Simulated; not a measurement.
# Fe2Nb2O8, PBE +U: a self-consistent calculation at fixed positions

Program: an electronic-structure code (development build), plane waves with its own PAW datasets. The cell is strained, with displaced atoms. It was generated, and needn't be a real material.

## Input

Lengths are in Å, energies in eV and positions fractional. Keys for the starting density, mixing and convergence are left out.

```yaml
crystal:
  lattice:
    - [4.752187, -0.006992, 0.010113]
    - [-0.007853, 5.41742, 0.03588]
    - [0.004767, 0.02968, 4.725258]
  atoms:
    - { symbol: Fe, position: [0.233703, 0.638178, 0.483111], spin: 4.0 }
    - { symbol: Fe, position: [0.771245, 0.333836, 0.52371], spin: -4.0 }
    - { symbol: Nb, position: [0.258019, 0.168658, 0.007031], spin: 1.0 }
    - { symbol: Nb, position: [0.748576, 0.804508, 0.999702], spin: -1.0 }
    - { symbol: O, position: [0.909195, 0.102955, 0.751289] }
    - { symbol: O, position: [0.576692, 0.123722, 0.202142] }
    - { symbol: O, position: [0.054107, 0.879146, 0.23086] }
    - { symbol: O, position: [0.417518, 0.888467, 0.773847] }
    - { symbol: O, position: [0.401938, 0.409575, 0.750698] }
    - { symbol: O, position: [0.067134, 0.386341, 0.251577] }
    - { symbol: O, position: [0.561368, 0.594142, 0.250925] }
    - { symbol: O, position: [0.90314, 0.622382, 0.724719] }
kpoints:
  mp_grid: { grid: [4, 4, 4], shift: [0.5, 0.0, 0.0] }
magnetization:
  spin_polarized: true
scf:
  occupations: { method: fermi_dirac }
hamiltonian:
  pseudopotentials: { kind: paw }
  xc: pbe
  hubbard:
    projectors: all-electron-ortho-atomic
    sites: [{ species: Fe, l: d, u: 7.21, j: 0.71 }]
basis:
  ecutwfc: 420
```

## Result

- Free energy: -22602.8924 eV per cell, -1883.5744 eV per atom (its zero depends on the PAW datasets)
- Energy extrapolated to zero smearing: -22602.8924 eV per cell
- Valence electrons: 106
- k-points at the start of the run: 32
- Spin: collinear
- Total spin moment of the cell: about 0.0 μB

Electrons near each atom are the smooth valence density's integral over a sphere (radii in Å: Fe 1.40, Nb 1.40, O 0.95). The spheres may overlap, only waves up to 11 Å⁻¹ are summed, and the values aren't ionic charges. The spin moments are the program's own, from other spheres that don't overlap.

| Atom | Electrons | Spin moment, μB |
|---|---|---|
| Fe 1 | 16.15 | 3.92 |
| Fe 2 | 16.16 | -3.73 |
| Nb 3 | 12.48 | 0.00 |
| Nb 4 | 12.63 | 0.01 |
| O 5 | 5.84 | -0.13 |
| O 6 | 5.86 | -0.03 |
| O 7 | 5.87 | 0.06 |
| O 8 | 5.80 | 0.04 |
| O 9 | 5.82 | 0.03 |
| O 10 | 5.87 | 0.00 |
| O 11 | 5.84 | 0.04 |
| O 12 | 5.92 | -0.01 |

Long-wave Fourier components of the smooth valence density, as its integral over the cell times exp(-iG·r), in electrons:

| h k l | d, Å | Re | Im |
|---|---|---|---|
| 0 1 0 | 5.417 | -8.38 | -0.20 |
| 1 0 0 | 4.752 | 2.68 | 0.70 |
| 0 0 1 | 4.725 | -5.45 | 0.38 |
| 0 1 1 | 3.584 | 23.8 | 1.75 |
| 1 -1 0 | 3.578 | -6.02 | 1.34 |
| 1 1 0 | 3.567 | 4.77 | 1.91 |
| 0 1 -1 | 3.538 | 21.8 | 0.29 |
| 1 0 1 | 3.356 | -8.30 | -0.56 |
| 1 0 -1 | 3.345 | -2.06 | 0.16 |
| 1 1 1 | 2.862 | -24.7 | -1.09 |
| 1 -1 -1 | 2.861 | 28.4 | -2.84 |
| 1 -1 1 | 2.844 | 28.3 | -3.64 |
| 1 1 -1 | 2.832 | -28.8 | -1.17 |
| 0 2 0 | 2.708 | -8.37 | -2.56 |

This state isn't known to be the ground state.
